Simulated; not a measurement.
# NaZn4As3, a composed functional +U: a self-consistent calculation at fixed positions

Program: an electronic-structure code (development build), plane waves with its own PAW datasets. The cell is a known structure type with other elements put in, then strained and with its atoms displaced. It was generated, and needn't be a real material.

## Input

Lengths are in Å, energies in eV and positions fractional. Keys for the starting density, mixing and convergence are left out.

```yaml
crystal:
  lattice:
    - [1.990034, 3.507548, 0.102022]
    - [-1.905659, 3.458835, 0.092089]
    - [-0.00309, -2.039676, 10.590081]
  atoms:
    - { symbol: Na, position: [0.48368, 0.493534, 0.485092] }
    - { symbol: Zn, position: [0.111043, 0.084763, 0.29382] }
    - { symbol: Zn, position: [0.879487, 0.898213, 0.71236] }
    - { symbol: Zn, position: [0.241335, 0.392796, 0.878297] }
    - { symbol: Zn, position: [0.757958, 0.719749, 0.138336] }
    - { symbol: As, position: [0.19077, 0.241121, 0.67047] }
    - { symbol: As, position: [0.849779, 0.746945, 0.330037] }
    - { symbol: As, position: [0.985158, 0.066758, 0.003565] }
kpoints:
  mp_grid: { grid: [5, 5, 2], shift: [0.5, 0.5, 0.0] }
magnetization:
  spin_polarized: false
scf:
  occupations: { method: gaussian, width: 0.0153 }
  lower_state_search: "off"
hamiltonian:
  pseudopotentials: { kind: paw }
  xc: { exchange: pbe, correlation: lda }
  hubbard:
    projectors: all-electron-ortho-atomic
    sites: [{ species: Zn, l: d, u_eff: 2.45 }]
basis:
  ecutwfc: 420
```

## Result

- Free energy: -29585.2184 eV per cell, -3698.1523 eV per atom (its zero depends on the PAW datasets)
- Energy extrapolated to zero smearing: -29585.2179 eV per cell
- Valence electrons: 102
- k-points at the start of the run: 26
- Spin: not polarised

Electrons near each atom are the smooth valence density's integral over a sphere (radii in Å: Na 1.40, Zn 1.40, As 1.40). The spheres may overlap, only waves up to 11 Å⁻¹ are summed, and the values aren't ionic charges.

| Atom | Electrons |
|---|---|
| Na 1 | 8.40 |
| Zn 2 | 11.70 |
| Zn 3 | 11.65 |
| Zn 4 | 11.43 |
| Zn 5 | 11.64 |
| As 6 | 14.57 |
| As 7 | 14.88 |
| As 8 | 14.20 |

Eigenvalues of the Hubbard occupation matrices (for one spin):

- Zn 2 3d: 0.99 1.00 1.00 1.00 1.00
- Zn 3 3d: 0.99 1.00 1.00 1.00 1.00
- Zn 4 3d: 0.99 1.00 1.00 1.00 1.00
- Zn 5 3d: 0.99 1.00 1.00 1.00 1.00

Long-wave Fourier components of the smooth valence density, as its integral over the cell times exp(-iG·r), in electrons:

| h k l | d, Å | Re | Im |
|---|---|---|---|
| 0 0 1 | 10.643 | 1.91 | -1.80 |
| 0 0 2 | 5.321 | -12.8 | 1.75 |
| 0 0 3 | 3.548 | 25.6 | -1.39 |
| 1 1 -1 | 3.438 | 14.4 | -0.65 |
| 1 1 0 | 3.438 | -12.2 | 5.10 |
| 1 0 0 | 3.426 | 28.9 | -0.64 |
| 0 1 0 | 3.353 | 9.58 | -0.68 |
| 1 0 -1 | 3.337 | -8.16 | 3.77 |
| 0 1 -1 | 3.276 | -13.1 | 0.29 |
| 1 0 1 | 3.190 | 27.3 | -0.23 |
| 1 1 -2 | 3.127 | 32.0 | -8.44 |
| 1 1 1 | 3.127 | -11.3 | -1.46 |
| 0 1 1 | 3.125 | 25.6 | -5.19 |
| 1 0 -2 | 2.987 | -20.1 | -2.19 |

This state isn't known to be the ground state.
